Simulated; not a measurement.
# Rb4O6Te2, PBE: a self-consistent calculation at fixed positions

Program: an electronic-structure code (development build), plane waves with its own PAW datasets. The cell is a known structure type with other elements put in, then strained and with its atoms displaced. It was generated, and needn't be a real material.

## Input

Lengths are in Å, energies in eV and positions fractional. Keys for the starting density, mixing and convergence are left out.

```yaml
crystal:
  lattice:
    - [3.26186, 5.709463, -0.009534]
    - [-3.289441, 5.725387, -0.041487]
    - [0.035973, -0.033163, 7.410388]
  atoms:
    - { symbol: Rb, position: [0.997574, 0.99384, 0.993287] }
    - { symbol: O, position: [0.284147, 0.11156, 0.268102] }
    - { symbol: O, position: [0.633407, 0.241991, 0.280437] }
    - { symbol: O, position: [0.092522, 0.629692, 0.246879] }
    - { symbol: O, position: [0.737188, 0.862227, 0.711439] }
    - { symbol: O, position: [0.388187, 0.724481, 0.740903] }
    - { symbol: O, position: [0.875424, 0.376726, 0.750363] }
    - { symbol: Rb, position: [0.347289, 0.337616, 0.637995] }
    - { symbol: Rb, position: [0.671201, 0.664779, 0.392188] }
    - { symbol: Te, position: [0.347055, 0.311095, 0.139728] }
    - { symbol: Te, position: [0.643365, 0.686308, 0.852763] }
    - { symbol: Rb, position: [0.998351, 0.018182, 0.499097] }
kpoints:
  mp_grid: { grid: [3, 3, 3], shift: [0.5, 0.5, 0.5] }
magnetization:
  spin_polarized: false
scf:
  occupations: { method: fermi_dirac }
  lower_state_search: "off"
hamiltonian:
  pseudopotentials: { kind: paw }
  xc: pbe
basis:
  ecutwfc: 420
```

## Result

- Free energy: -30435.8103 eV per cell, -2536.3175 eV per atom (its zero depends on the PAW datasets)
- Energy extrapolated to zero smearing: -30435.8103 eV per cell
- Valence electrons: 104
- k-points at the start of the run: 14
- Spin: not polarised

Electrons near each atom are the smooth valence density's integral over a sphere (radii in Å: Rb 1.40, O 0.95, Te 1.40). The spheres may overlap, only waves up to 11 Å⁻¹ are summed, and the values aren't ionic charges.

| Atom | Electrons |
|---|---|
| Rb 1 | 7.48 |
| O 2 | 5.68 |
| O 3 | 5.59 |
| O 4 | 5.53 |
| O 5 | 5.66 |
| O 6 | 5.78 |
| O 7 | 5.61 |
| Rb 8 | 7.47 |
| Rb 9 | 7.48 |
| Te 10 | 14.48 |
| Te 11 | 14.92 |
| Rb 12 | 7.49 |

Long-wave Fourier components of the smooth valence density, as its integral over the cell times exp(-iG·r), in electrons:

| h k l | d, Å | Re | Im |
|---|---|---|---|
| 0 0 1 | 7.410 | 3.26 | 1.66 |
| 1 1 0 | 5.717 | -7.83 | -0.34 |
| 0 1 0 | 5.696 | -3.96 | 0.23 |
| 1 0 0 | 5.673 | -10.1 | 1.78 |
| 1 1 -1 | 4.546 | -23.4 | -1.29 |
| 0 1 -1 | 4.544 | 18.0 | 2.49 |
| 1 0 1 | 4.513 | -20.8 | -4.65 |
| 1 1 1 | 4.507 | 17.2 | 2.65 |
| 1 0 -1 | 4.496 | 14.7 | -1.07 |
| 0 1 1 | 4.488 | -23.0 | -2.56 |
| 0 0 2 | 3.705 | -23.5 | 0.13 |
| 1 2 0 | 3.301 | 28.7 | -0.79 |
| 2 1 0 | 3.288 | 29.4 | 1.49 |
| 1 -1 0 | 3.276 | 27.7 | -0.47 |

This state isn't known to be the ground state.
